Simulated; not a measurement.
# La2Si4C4, BLYP: a self-consistent calculation at fixed positions

Program: an electronic-structure code (development build), plane waves with its own PAW datasets. The cell is a known structure type with other elements put in, at an estimated volume. It was generated, and needn't be a real material.

## Input

Lengths are in Å, energies in eV and positions fractional. Keys for the starting density, mixing and convergence are left out.

```yaml
crystal:
  lattice:
    - [5.983544, 0.0, 0.0]
    - [0.0, 5.983544, 0.0]
    - [0.0, 0.0, 4.384868]
  atoms:
    - { symbol: La, position: [0.0, 0.0, 0.0] }
    - { symbol: La, position: [0.5, 0.5, 0.0] }
    - { symbol: Si, position: [0.3613, 0.8613, 0.5] }
    - { symbol: Si, position: [0.1387, 0.3613, 0.5] }
    - { symbol: Si, position: [0.6387, 0.1387, 0.5] }
    - { symbol: Si, position: [0.8613, 0.6387, 0.5] }
    - { symbol: C, position: [0.1601, 0.6601, 0.5] }
    - { symbol: C, position: [0.3399, 0.1601, 0.5] }
    - { symbol: C, position: [0.8399, 0.3399, 0.5] }
    - { symbol: C, position: [0.6601, 0.8399, 0.5] }
kpoints:
  mp_grid: { grid: [3, 3, 4], shift: [0.5, 0.5, 0.5] }
magnetization:
  spin_polarized: false
scf:
  occupations: { method: fermi_dirac, width: 0.125 }
  lower_state_search: "off"
hamiltonian:
  pseudopotentials: { kind: paw }
  xc: blyp
basis:
  ecutwfc: 420
```

## Result

- Free energy: -16099.5621 eV per cell, -1609.9562 eV per atom (its zero depends on the PAW datasets)
- Energy extrapolated to zero smearing: -16099.4279 eV per cell
- Valence electrons: 54
- k-points at the start of the run: 6
- Spin: not polarised

Electrons near each atom are the smooth valence density's integral over a sphere (radii in Å: La 1.40, Si 1.40, C 1.06). The spheres may overlap, only waves up to 11 Å⁻¹ are summed, and the values aren't ionic charges.

| Atom | Electrons |
|---|---|
| La 1 | 8.30 |
| La 2 | 8.30 |
| Si 3 | 4.94 |
| Si 4 | 4.94 |
| Si 5 | 4.94 |
| Si 6 | 4.94 |
| C 7 | 4.30 |
| C 8 | 4.30 |
| C 9 | 4.30 |
| C 10 | 4.30 |

Long-wave Fourier components of the smooth valence density, as its integral over the cell times exp(-iG·r), in electrons:

| h k l | d, Å | Re | Im |
|---|---|---|---|
| 0 0 1 | 4.385 | -8.27 | 0.00 |
| 1 1 0 | 4.231 | 5.42 | 0.00 |
| 1 -1 0 | 4.231 | 5.42 | 0.00 |
| 1 1 1 | 3.045 | 13.0 | 0.00 |
| 1 1 -1 | 3.045 | 13.0 | 0.00 |
| 1 -1 1 | 3.045 | 13.0 | 0.00 |
| 1 -1 -1 | 3.045 | 13.0 | 0.00 |
| 0 2 0 | 2.992 | 2.90 | 0.00 |
| 2 0 0 | 2.992 | 2.90 | 0.00 |
| 1 2 0 | 2.676 | -4.35 | 0.00 |
| 1 -2 0 | 2.676 | 4.35 | 0.00 |
| 2 1 0 | 2.676 | 4.35 | 0.00 |
| 2 -1 0 | 2.676 | -4.35 | 0.00 |
| 0 2 1 | 2.471 | 9.22 | 0.00 |

This state isn't known to be the ground state.
